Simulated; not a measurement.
# Ba4Ge2Ga2N2, LDA: a self-consistent calculation at fixed positions

Program: an electronic-structure code (development build), plane waves with its own PAW datasets. The cell is a known structure type with other elements put in, at an estimated volume, with no exact symmetry. It was generated, and needn't be a real material.

## Input

Lengths are in Å, energies in eV and positions fractional. Keys for the starting density, mixing and convergence are left out.

```yaml
crystal:
  lattice:
    - [7.42685088, -0.0043169, 0.08434326]
    - [-0.00250652, 4.22065462, 0.03355798]
    - [-2.9837112, 0.07204639, 8.78897433]
  atoms:
    - { symbol: Ba, position: [0.821681, 0.22646, 0.078004] }
    - { symbol: Ba, position: [0.219608, 0.722702, 0.995418] }
    - { symbol: Ba, position: [0.805725, 0.215756, 0.601597] }
    - { symbol: Ba, position: [0.173847, 0.734034, 0.378979] }
    - { symbol: Ge, position: [0.342661, 0.218411, 0.72185] }
    - { symbol: Ge, position: [0.653826, 0.726708, 0.302268] }
    - { symbol: Ga, position: [0.461063, 0.245608, 0.232925] }
    - { symbol: Ga, position: [0.552005, 0.781255, 0.75916] }
    - { symbol: "N", position: [0.172123, 0.229468, 0.164453] }
    - { symbol: "N", position: [0.824758, 0.753154, 0.825383] }
kpoints:
  mp_grid: { grid: [3, 4, 2], shift: [0.0, 0.0, 0.5] }
magnetization:
  spin_polarized: false
scf:
  occupations: { method: gaussian, width: 0.0436 }
  lower_state_search: "off"
hamiltonian:
  pseudopotentials: { kind: paw }
  xc: lda
basis:
  ecutwfc: 420
```

## Result

- Free energy: -39716.7608 eV per cell, -3971.6761 eV per atom (its zero depends on the PAW datasets)
- Energy extrapolated to zero smearing: -39716.7577 eV per cell
- Valence electrons: 104
- k-points at the start of the run: 12
- Spin: not polarised

Electrons near each atom are the smooth valence density's integral over a sphere (radii in Å: Ba 1.40, Ge 1.40, Ga 1.40, N 1.02). The spheres may overlap, only waves up to 11 Å⁻¹ are summed, and the values aren't ionic charges.

| Atom | Electrons |
|---|---|
| Ba 1 | 7.40 |
| Ba 2 | 7.44 |
| Ba 3 | 7.35 |
| Ba 4 | 7.37 |
| Ge 5 | 12.83 |
| Ge 6 | 12.97 |
| Ga 7 | 12.23 |
| Ga 8 | 12.24 |
| N 9 | 4.71 |
| N 10 | 4.60 |

Long-wave Fourier components of the smooth valence density, as its integral over the cell times exp(-iG·r), in electrons:

| h k l | d, Å | Re | Im |
|---|---|---|---|
| 0 0 1 | 8.822 | 3.24 | -3.85 |
| 1 0 0 | 7.060 | -21.9 | 0.60 |
| 1 0 -1 | 6.603 | 2.65 | -1.96 |
| 1 0 1 | 4.828 | 5.06 | -5.32 |
| 0 0 2 | 4.411 | -34.9 | -2.55 |
| 1 0 -2 | 4.406 | 34.3 | 0.94 |
| 0 1 0 | 4.220 | 4.10 | -0.05 |
| 0 1 1 | 3.831 | -2.53 | 4.12 |
| 0 1 -1 | 3.784 | 2.37 | -7.08 |
| 2 0 -1 | 3.697 | 16.3 | 3.90 |
| 1 1 0 | 3.629 | -15.1 | -0.68 |
| 1 -1 0 | 3.616 | 11.5 | 0.28 |
| 1 -1 -1 | 3.569 | 3.73 | 0.95 |
| 1 1 -1 | 3.543 | -2.67 | 7.72 |

This state isn't known to be the ground state.
